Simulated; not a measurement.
# S2Fe, PBE: a self-consistent calculation at fixed positions

Program: an electronic-structure code (development build), plane waves with its own PAW datasets. The cell is a known structure type with other elements put in, then strained and with its atoms displaced. It was generated, and needn't be a real material.

## Input

Lengths are in Å, energies in eV and positions fractional. Keys for the starting density, mixing and convergence are left out.

```yaml
crystal:
  lattice:
    - [6.213122, -0.061968, -0.081087]
    - [-0.873337, 3.065582, 0.088632]
    - [-0.892746, 1.494649, 2.782856]
  atoms:
    - { symbol: S, position: [0.756448, 0.276109, 0.259655] }
    - { symbol: S, position: [0.238609, 0.707863, 0.753814] }
    - { symbol: Fe, position: [0.005562, 0.985785, 0.002465] }
kpoints:
  mp_grid: { grid: [3, 7, 7], shift: [0.0, 0.0, 0.0] }
magnetization:
  spin_polarized: false
scf:
  occupations: { method: fermi_dirac }
  lower_state_search: "off"
hamiltonian:
  pseudopotentials: { kind: paw }
  xc: pbe
basis:
  ecutwfc: 420
```

## Result

- Free energy: -6285.0573 eV per cell, -2095.0191 eV per atom (its zero depends on the PAW datasets)
- Energy extrapolated to zero smearing: -6284.9715 eV per cell
- Valence electrons: 28
- k-points at the start of the run: 74
- Spin: not polarised

Electrons near each atom are the smooth valence density's integral over a sphere (radii in Å: S 1.32, Fe 1.40). The spheres may overlap, only waves up to 11 Å⁻¹ are summed, and the values aren't ionic charges.

| Atom | Electrons |
|---|---|
| S 1 | 5.24 |
| S 2 | 5.31 |
| Fe 3 | 16.12 |

Long-wave Fourier components of the smooth valence density, as its integral over the cell times exp(-iG·r), in electrons:

| h k l | d, Å | Re | Im |
|---|---|---|---|
| 1 0 0 | 5.875 | 15.0 | -0.50 |
| 2 0 0 | 2.937 | 6.41 | -0.95 |
| 1 -1 -1 | 2.807 | 11.7 | -1.19 |
| 0 0 1 | 2.733 | 10.7 | -0.15 |
| 0 1 1 | 2.679 | 6.59 | 0.76 |
| 0 1 0 | 2.658 | 9.69 | 0.91 |
| 1 0 -1 | 2.653 | 6.51 | -0.45 |
| 1 -1 0 | 2.582 | 6.51 | -1.17 |
| 2 -1 -1 | 2.408 | 12.9 | -1.35 |
| 1 0 1 | 2.333 | 12.4 | -0.56 |
| 1 1 0 | 2.287 | 11.9 | 0.68 |
| 2 0 -1 | 2.192 | 8.83 | -0.52 |
| 1 1 1 | 2.184 | 8.36 | 0.34 |
| 2 -1 0 | 2.150 | 9.05 | -1.43 |

This state isn't known to be the ground state.
